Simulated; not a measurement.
# CuHg2Nb, a composed functional: a self-consistent calculation at fixed positions

Program: an electronic-structure code (development build), plane waves with its own PAW datasets. The cell is a known structure type with other elements put in, then strained and with its atoms displaced. It was generated, and needn't be a real material.

## Input

Lengths are in Å, energies in eV and positions fractional. Keys for the starting density, mixing and convergence are left out.

```yaml
crystal:
  lattice:
    - [0.003261, 3.170504, 3.170513]
    - [3.165843, 0.000399, 3.173375]
    - [3.167437, 3.174959, -0.001194]
  atoms:
    - { symbol: Cu, position: [0.500844, 0.503348, 0.484748] }
    - { symbol: Hg, position: [0.716713, 0.745517, 0.778637] }
    - { symbol: Hg, position: [0.009574, 0.018168, 0.010854] }
    - { symbol: Nb, position: [0.284773, 0.23523, 0.232508] }
kpoints:
  mp_grid: { grid: [3, 3, 3], shift: [0, 0, 0] }
magnetization:
  spin_polarized: false
scf:
  occupations: { method: fermi_dirac, width: 0.0515 }
hamiltonian:
  pseudopotentials: { kind: paw }
  xc: { preset: r2scan0, exx: 0.062 }
basis:
  ecutwfc: 500
```

## Result

The hybrid ran on the mesh above. Its free energy and density were then corrected to a 5×5×5 mesh, by adding the change that an r2SCAN run showed between the two meshes.

- Free energy: -38845.6763 eV per cell, -9711.4191 eV per atom (its zero depends on the PAW datasets)
- Valence electrons: 72
- k-points at the start of the run: 14
- Spin: not polarised

Electrons near each atom are the smooth valence density's integral over a sphere (radii in Å: Cu 1.40, Hg 1.40, Nb 1.40). The spheres may overlap, only waves up to 11 Å⁻¹ are summed, and the values aren't ionic charges.

| Atom | Electrons |
|---|---|
| Cu 1 | 18.79 |
| Hg 2 | 18.93 |
| Hg 3 | 19.11 |
| Nb 4 | 11.38 |

Long-wave Fourier components of the smooth valence density, as its integral over the cell times exp(-iG·r), in electrons:

| h k l | d, Å | Re | Im |
|---|---|---|---|
| 0 0 1 | 3.663 | 2.14 | 3.54 |
| 1 1 1 | 3.661 | -0.83 | -10.7 |
| 0 1 0 | 3.661 | -1.12 | 4.93 |
| 1 0 0 | 3.656 | -6.22 | 5.31 |
| 1 1 0 | 3.172 | 8.04 | -4.82 |
| 1 0 1 | 3.172 | 7.71 | 0.09 |
| 0 1 1 | 3.165 | 7.86 | -0.76 |
| 0 1 -1 | 2.245 | 35.0 | -0.05 |
| 1 1 2 | 2.242 | 34.5 | -1.45 |
| 2 1 1 | 2.242 | 34.2 | -0.56 |
| 1 2 1 | 2.241 | 34.5 | -1.47 |
| 1 0 -1 | 2.240 | 34.1 | 0.84 |
| 1 -1 0 | 2.239 | 34.7 | 0.96 |
| 1 0 2 | 1.914 | -4.85 | -7.17 |

This state isn't known to be the ground state.
